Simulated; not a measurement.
# Be9O8P, r2SCAN: a self-consistent calculation at fixed positions

Program: an electronic-structure code (development build), plane waves with its own PAW datasets. The cell is a slab in vacuum. It was generated, and needn't be a real material.

## Input

Lengths are in Å, energies in eV and positions fractional. Keys for the starting density, mixing and convergence are left out.

```yaml
crystal:
  lattice:
    - [7.99848607, 0.0, 0.0]
    - [-3.99924304, 6.92689213, 0.0]
    - [0.0, 0.0, 12.0]
  atoms:
    - { symbol: Be, position: [0.0, 0.0, 0.5] }
    - { symbol: Be, position: [0.0, 0.333333333, 0.5] }
    - { symbol: Be, position: [0.0, 0.666666667, 0.5] }
    - { symbol: Be, position: [0.333333333, 0.0, 0.5] }
    - { symbol: Be, position: [0.333333333, 0.333333333, 0.5] }
    - { symbol: Be, position: [0.333333333, 0.666666667, 0.5] }
    - { symbol: Be, position: [0.666666667, 0.0, 0.5] }
    - { symbol: Be, position: [0.666666667, 0.333333333, 0.5] }
    - { symbol: Be, position: [0.666666667, 0.666666667, 0.5] }
    - { symbol: O, position: [0.111111111, 0.222222222, 0.5] }
    - { symbol: O, position: [0.111111111, 0.555555556, 0.5] }
    - { symbol: O, position: [0.111111111, 0.888888889, 0.5] }
    - { symbol: O, position: [0.444444444, 0.222222222, 0.5] }
    - { symbol: O, position: [0.444444444, 0.555555556, 0.5] }
    - { symbol: O, position: [0.444444444, 0.888888889, 0.5] }
    - { symbol: O, position: [0.777777778, 0.222222222, 0.5] }
    - { symbol: O, position: [0.777777778, 0.555555556, 0.5] }
    - { symbol: P, position: [0.777777778, 0.888888889, 0.5], spin: 1.0 }
kpoints:
  mp_grid: { grid: [3, 3, 1], shift: [0.0, 0.0, 0.0] }
magnetization:
  spin_polarized: true
scf:
  occupations: { method: fermi_dirac, width: 0.0139 }
hamiltonian:
  pseudopotentials: { kind: paw }
  xc: r2scan
basis:
  ecutwfc: 500
```

## Result

- Free energy: -6159.6549 eV per cell, -342.2030 eV per atom (its zero depends on the PAW datasets)
- Energy extrapolated to zero smearing: -6159.6549 eV per cell
- Valence electrons: 71
- k-points at the start of the run: 3
- Spin: collinear
- Total spin moment of the cell: about 1.0 μB

Electrons near each atom are the smooth valence density's integral over a sphere (radii in Å: Be 1.31, O 0.95, P 1.39). The spheres may overlap, only waves up to 11 Å⁻¹ are summed, and the values aren't ionic charges. The spin moments are the program's own, from other spheres that don't overlap.

| Atom | Electrons | Spin moment, μB |
|---|---|---|
| Be 1 | 4.84 | 0.00 |
| Be 2 | 4.76 | 0.00 |
| Be 3 | 4.76 | 0.00 |
| Be 4 | 4.76 | 0.00 |
| Be 5 | 4.76 | 0.00 |
| Be 6 | 4.76 | 0.00 |
| Be 7 | 4.84 | 0.00 |
| Be 8 | 4.76 | 0.00 |
| Be 9 | 4.84 | 0.00 |
| O 10 | 5.95 | 0.02 |
| O 11 | 5.96 | 0.00 |
| O 12 | 5.95 | 0.02 |
| O 13 | 5.96 | 0.01 |
| O 14 | 5.95 | 0.02 |
| O 15 | 5.95 | 0.02 |
| O 16 | 5.95 | 0.02 |
| O 17 | 5.95 | 0.02 |
| P 18 | 5.76 | 0.09 |

Long-wave Fourier components of the smooth valence density, as its integral over the cell times exp(-iG·r), in electrons:

| h k l | d, Å | Re | Im |
|---|---|---|---|
| 0 0 1 | 12.000 | -68.7 | 0.00 |
| 1 0 0 | 6.927 | -0.27 | -1.43 |
| 1 -1 0 | 6.927 | -1.10 | -0.94 |
| 0 1 0 | 6.927 | -1.10 | -0.94 |
| 0 0 2 | 6.000 | 62.3 | 0.00 |
| 1 0 1 | 5.999 | 0.28 | 1.54 |
| 1 0 -1 | 5.999 | 0.28 | 1.54 |
| 0 1 1 | 5.999 | 1.19 | 1.02 |
| 0 1 -1 | 5.999 | 1.19 | 1.02 |
| 1 -1 1 | 5.999 | 1.19 | 1.02 |
| 1 -1 -1 | 5.999 | 1.19 | 1.02 |
| 0 1 2 | 4.535 | -1.41 | -1.19 |
| 0 1 -2 | 4.535 | -1.41 | -1.19 |
| 1 0 2 | 4.535 | -0.33 | -1.81 |

This state isn't known to be the ground state.
